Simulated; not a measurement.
# Ba2Ti2O6, r2SCAN: a self-consistent calculation at fixed positions

Program: an electronic-structure code (development build), plane waves with its own PAW datasets. The cell matches entry 1542140 of the Crystallography Open Database, at 1.043 times its volume per atom.

## Input

Lengths are in Å, energies in eV and positions fractional. Keys for the starting density, mixing and convergence are left out.

```yaml
crystal:
  lattice:
    - [4.05224416, 0.0, 4.05224416]
    - [0.0, 4.05224416, 0.0]
    - [4.05224416, 0.0, -4.05224416]
  atoms:
    - { symbol: Ba, position: [0.0, 0.0, 0.0] }
    - { symbol: Ba, position: [0.5, 0.0, 0.5] }
    - { symbol: Ti, position: [0.0, 0.5, 0.5] }
    - { symbol: Ti, position: [0.5, 0.5, 0.0] }
    - { symbol: O, position: [0.25, 0.5, 0.75] }
    - { symbol: O, position: [0.75, 0.5, 0.25] }
    - { symbol: O, position: [0.0, 0.0, 0.5] }
    - { symbol: O, position: [0.5, 0.0, 0.0] }
    - { symbol: O, position: [0.25, 0.5, 0.25] }
    - { symbol: O, position: [0.75, 0.5, 0.75] }
kpoints:
  mp_grid: { grid: [3, 5, 3], shift: [0.5, 0.0, 0.5] }
magnetization:
  spin_polarized: false
scf:
  occupations: { method: fermi_dirac }
hamiltonian:
  pseudopotentials: { kind: paw }
  xc: r2scan
basis:
  ecutwfc: 500
```

## Result

- Free energy: -20367.4596 eV per cell, -2036.7460 eV per atom (its zero depends on the PAW datasets)
- Energy extrapolated to zero smearing: -20367.4596 eV per cell
- Valence electrons: 80
- k-points at the start of the run: 9
- Spin: not polarised

Electrons near each atom are the smooth valence density's integral over a sphere (radii in Å: Ba 1.40, Ti 1.40, O 0.95). The spheres may overlap, only waves up to 11 Å⁻¹ are summed, and the values aren't ionic charges.

| Atom | Electrons |
|---|---|
| Ba 1 | 7.41 |
| Ba 2 | 7.41 |
| Ti 3 | 11.43 |
| Ti 4 | 11.43 |
| O 5 | 5.72 |
| O 6 | 5.72 |
| O 7 | 5.72 |
| O 8 | 5.72 |
| O 9 | 5.72 |
| O 10 | 5.72 |

Long-wave Fourier components of the smooth valence density, as its integral over the cell times exp(-iG·r), in electrons:

| h k l | d, Å | Re | Im |
|---|---|---|---|
| 0 1 0 | 4.052 | -17.0 | 0.00 |
| 1 0 1 | 4.052 | -17.0 | 0.00 |
| 1 0 -1 | 4.052 | -17.0 | 0.00 |
| 0 0 2 | 2.865 | 11.1 | 0.00 |
| 1 1 1 | 2.865 | 11.1 | 0.00 |
| 1 1 -1 | 2.865 | 11.1 | 0.00 |
| 1 -1 1 | 2.865 | 11.1 | 0.00 |
| 1 -1 -1 | 2.865 | 11.1 | 0.00 |
| 2 0 0 | 2.865 | 11.1 | 0.00 |
| 0 1 2 | 2.340 | 14.5 | 0.00 |
| 0 1 -2 | 2.340 | 14.5 | 0.00 |
| 2 1 0 | 2.340 | 14.5 | 0.00 |
| 2 -1 0 | 2.340 | 14.5 | 0.00 |
| 0 2 0 | 2.026 | 30.2 | 0.00 |

This state isn't known to be the ground state.
